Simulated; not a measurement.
# SiAs, a composed functional: a self-consistent calculation at fixed positions

Program: an electronic-structure code (development build), plane waves with its own PAW datasets. The cell is a known structure type with other elements put in, at an estimated volume. It was generated, and needn't be a real material.

## Input

Lengths are in Å, energies in eV and positions fractional. Keys for the starting density, mixing and convergence are left out.

```yaml
crystal:
  lattice:
    - [0.0, 2.648598, 2.648598]
    - [2.648598, 0.0, 2.648598]
    - [2.648598, 2.648598, 0.0]
  atoms:
    - { symbol: Si, position: [0.0, 0.0, 0.0] }
    - { symbol: As, position: [0.25, 0.25, 0.25] }
kpoints:
  mp_grid: { grid: [4, 4, 4], shift: [0, 0, 0] }
magnetization:
  spin_polarized: false
scf:
  occupations: { method: fermi_dirac }
hamiltonian:
  pseudopotentials: { kind: paw }
  xc:
    exchange: pbe
    correlation: pbe
    exx: { coeff: 0.466, omega: 0.263 }
basis:
  ecutwfc: 420
```

## Result

The hybrid ran on the mesh above. Its free energy and density were then corrected to a 6×6×6 mesh, by adding the change that a PBE run showed between the two meshes.

- Free energy: -5493.9609 eV per cell, -2746.9805 eV per atom (its zero depends on the PAW datasets)
- Valence electrons: 19
- k-points at the start of the run: 8
- Spin: not polarised

Electrons near each atom are the smooth valence density's integral over a sphere (radii in Å: Si 1.40, As 1.40). The spheres may overlap, only waves up to 11 Å⁻¹ are summed, and the values aren't ionic charges.

| Atom | Electrons |
|---|---|
| Si 1 | 3.74 |
| As 2 | 14.58 |

Long-wave Fourier components of the smooth valence density, as its integral over the cell times exp(-iG·r), in electrons:

| h k l | d, Å | Re | Im |
|---|---|---|---|
| 0 1 0 | 3.058 | 1.09 | -10.2 |
| 1 0 0 | 3.058 | 1.09 | -10.2 |
| 1 1 1 | 3.058 | 1.09 | 10.2 |
| 0 0 1 | 3.058 | 1.09 | -10.2 |
| 0 1 1 | 2.649 | -8.54 | 0.00 |
| 1 0 1 | 2.649 | -8.54 | 0.00 |
| 1 1 0 | 2.649 | -8.54 | 0.00 |
| 1 2 1 | 1.873 | 6.61 | 0.00 |
| 1 -1 0 | 1.873 | 6.61 | 0.00 |
| 2 1 1 | 1.873 | 6.61 | 0.00 |
| 0 1 -1 | 1.873 | 6.61 | 0.00 |
| 1 0 -1 | 1.873 | 6.61 | 0.00 |
| 1 1 2 | 1.873 | 6.61 | 0.00 |
| 0 2 1 | 1.597 | -0.24 | 5.46 |

This state isn't known to be the ground state.
